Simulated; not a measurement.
# S7CsP2In, r2SCAN: a self-consistent calculation at fixed positions

Program: an electronic-structure code (development build), plane waves with its own PAW datasets. The cell is a known structure type with other elements put in, then strained and with its atoms displaced. It was generated, and needn't be a real material.

## Input

Lengths are in Å, energies in eV and positions fractional. Keys for the starting density, mixing and convergence are left out.

```yaml
crystal:
  lattice:
    - [4.616365, 5.173467, 0.043464]
    - [4.650415, -5.203356, -0.017768]
    - [1.017009, -0.041663, -6.566861]
  atoms:
    - { symbol: S, position: [0.726748, 0.633813, 0.26833] }
    - { symbol: S, position: [0.365935, 0.300823, 0.703523] }
    - { symbol: S, position: [0.889072, 0.51289, 0.823238] }
    - { symbol: S, position: [0.476333, 0.123093, 0.195706] }
    - { symbol: Cs, position: [0.921795, 0.085781, 0.512661] }
    - { symbol: P, position: [0.967993, 0.635867, 0.084641] }
    - { symbol: P, position: [0.360628, 0.051939, 0.909994] }
    - { symbol: In, position: [0.49893, 0.511807, 0.999966] }
    - { symbol: S, position: [0.039298, 0.97708, 0.012928] }
    - { symbol: S, position: [0.192095, 0.537666, 0.266387] }
    - { symbol: S, position: [0.459592, 0.826101, 0.738895] }
kpoints:
  mp_grid: { grid: [3, 3, 3], shift: [0.5, 0.5, 0.0] }
magnetization:
  spin_polarized: false
scf:
  occupations: { method: fermi_dirac }
  lower_state_search: "off"
hamiltonian:
  pseudopotentials: { kind: paw }
  xc: r2scan
basis:
  ecutwfc: 500
```

## Result

- Free energy: -19162.8526 eV per cell, -1742.0775 eV per atom (its zero depends on the PAW datasets)
- Energy extrapolated to zero smearing: -19162.8526 eV per cell
- Valence electrons: 74
- k-points at the start of the run: 14
- Spin: not polarised

Electrons near each atom are the smooth valence density's integral over a sphere (radii in Å: S 1.32, Cs 1.40, P 1.39, In 1.40). The spheres may overlap, only waves up to 11 Å⁻¹ are summed, and the values aren't ionic charges.

| Atom | Electrons |
|---|---|
| S 1 | 5.50 |
| S 2 | 5.34 |
| S 3 | 5.30 |
| S 4 | 5.21 |
| Cs 5 | 6.68 |
| P 6 | 5.09 |
| P 7 | 4.89 |
| In 8 | 11.21 |
| S 9 | 5.26 |
| S 10 | 5.26 |
| S 11 | 5.26 |

Long-wave Fourier components of the smooth valence density, as its integral over the cell times exp(-iG·r), in electrons:

| h k l | d, Å | Re | Im |
|---|---|---|---|
| 0 1 0 | 6.883 | -8.13 | 1.21 |
| 1 0 0 | 6.852 | -7.25 | -2.57 |
| 0 0 1 | 6.569 | 17.1 | -0.18 |
| 1 -1 0 | 5.188 | 11.0 | -5.86 |
| 0 1 1 | 5.068 | -6.72 | 8.84 |
| 1 0 1 | 5.011 | -6.28 | -6.79 |
| 1 1 0 | 4.581 | 1.08 | -0.57 |
| 1 0 -1 | 4.512 | -11.0 | 0.21 |
| 0 1 -1 | 4.489 | -12.3 | 1.25 |
| 1 -1 -1 | 4.095 | 6.60 | -10.5 |
| 1 1 1 | 4.054 | 10.0 | -1.24 |
| 1 -1 1 | 4.048 | 4.35 | -11.1 |
| 1 1 -1 | 3.518 | -2.27 | -1.62 |
| 0 2 0 | 3.442 | 15.6 | -10.7 |

This state isn't known to be the ground state.
